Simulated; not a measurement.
# Ca4Se8Si2, PBE: a self-consistent calculation at fixed positions

Program: an electronic-structure code (development build), plane waves with its own PAW datasets. The cell is a known structure type with other elements put in, then strained and with its atoms displaced. It was generated, and needn't be a real material.

## Input

Lengths are in Å, energies in eV and positions fractional. Keys for the starting density, mixing and convergence are left out.

```yaml
crystal:
  lattice:
    - [6.684985, 0.011061, 0.066999]
    - [0.011205, 6.775886, 0.012371]
    - [-2.430944, 0.009851, 7.453843]
  atoms:
    - { symbol: Ca, position: [0.738354, 0.226502, 0.063291] }
    - { symbol: Ca, position: [0.281866, 0.736595, 0.898042] }
    - { symbol: Ca, position: [0.819238, 0.238758, 0.58933] }
    - { symbol: Ca, position: [0.269596, 0.736255, 0.464458] }
    - { symbol: Se, position: [0.057528, 0.247792, 0.368516] }
    - { symbol: Se, position: [0.918285, 0.783171, 0.599768] }
    - { symbol: Se, position: [0.12195, 0.263282, 0.965763] }
    - { symbol: Se, position: [0.966699, 0.809405, 0.054052] }
    - { symbol: Se, position: [0.508053, 0.505663, 0.21434] }
    - { symbol: Se, position: [0.479704, 0.936344, 0.728102] }
    - { symbol: Si, position: [0.282019, 0.240541, 0.196615] }
    - { symbol: Si, position: [0.740177, 0.741774, 0.807346] }
    - { symbol: Se, position: [0.522838, 0.946359, 0.315533] }
    - { symbol: Se, position: [0.502809, 0.473789, 0.768774] }
kpoints:
  mp_grid: { grid: [3, 3, 3], shift: [0.0, 0.0, 0.5] }
magnetization:
  spin_polarized: false
scf:
  occupations: { method: fermi_dirac }
  lower_state_search: "off"
hamiltonian:
  pseudopotentials: { kind: paw }
  xc: pbe
basis:
  ecutwfc: 420
```

## Result

- Free energy: -52303.4201 eV per cell, -3735.9586 eV per atom (its zero depends on the PAW datasets)
- Energy extrapolated to zero smearing: -52303.4200 eV per cell
- Valence electrons: 176
- k-points at the start of the run: 14
- Spin: not polarised

Electrons near each atom are the smooth valence density's integral over a sphere (radii in Å: Ca 1.40, Se 1.40, Si 1.40). The spheres may overlap, only waves up to 11 Å⁻¹ are summed, and the values aren't ionic charges.

| Atom | Electrons |
|---|---|
| Ca 1 | 8.47 |
| Ca 2 | 8.67 |
| Ca 3 | 8.37 |
| Ca 4 | 8.57 |
| Se 5 | 15.21 |
| Se 6 | 15.18 |
| Se 7 | 15.61 |
| Se 8 | 15.26 |
| Se 9 | 15.14 |
| Se 10 | 15.47 |
| Si 11 | 4.57 |
| Si 12 | 4.06 |
| Se 13 | 15.04 |
| Se 14 | 15.18 |

Long-wave Fourier components of the smooth valence density, as its integral over the cell times exp(-iG·r), in electrons:

| h k l | d, Å | Re | Im |
|---|---|---|---|
| 0 0 1 | 7.478 | 4.88 | 1.78 |
| 0 1 0 | 6.776 | 6.04 | 7.58 |
| 1 0 0 | 6.376 | -7.55 | -4.45 |
| 1 0 -1 | 5.786 | 6.30 | -2.04 |
| 0 1 1 | 5.030 | -25.6 | -7.77 |
| 0 1 -1 | 5.012 | 6.00 | -6.97 |
| 1 1 0 | 4.654 | 9.84 | -6.04 |
| 1 -1 0 | 4.634 | 7.75 | 16.0 |
| 1 1 -1 | 4.402 | 14.3 | 4.66 |
| 1 -1 -1 | 4.398 | 6.75 | -2.40 |
| 1 0 1 | 4.261 | 0.71 | -10.8 |
| 1 0 -2 | 3.755 | 32.8 | 4.76 |
| 0 0 2 | 3.739 | -7.02 | -0.15 |
| 1 1 1 | 3.615 | 1.75 | 8.76 |

This state isn't known to be the ground state.
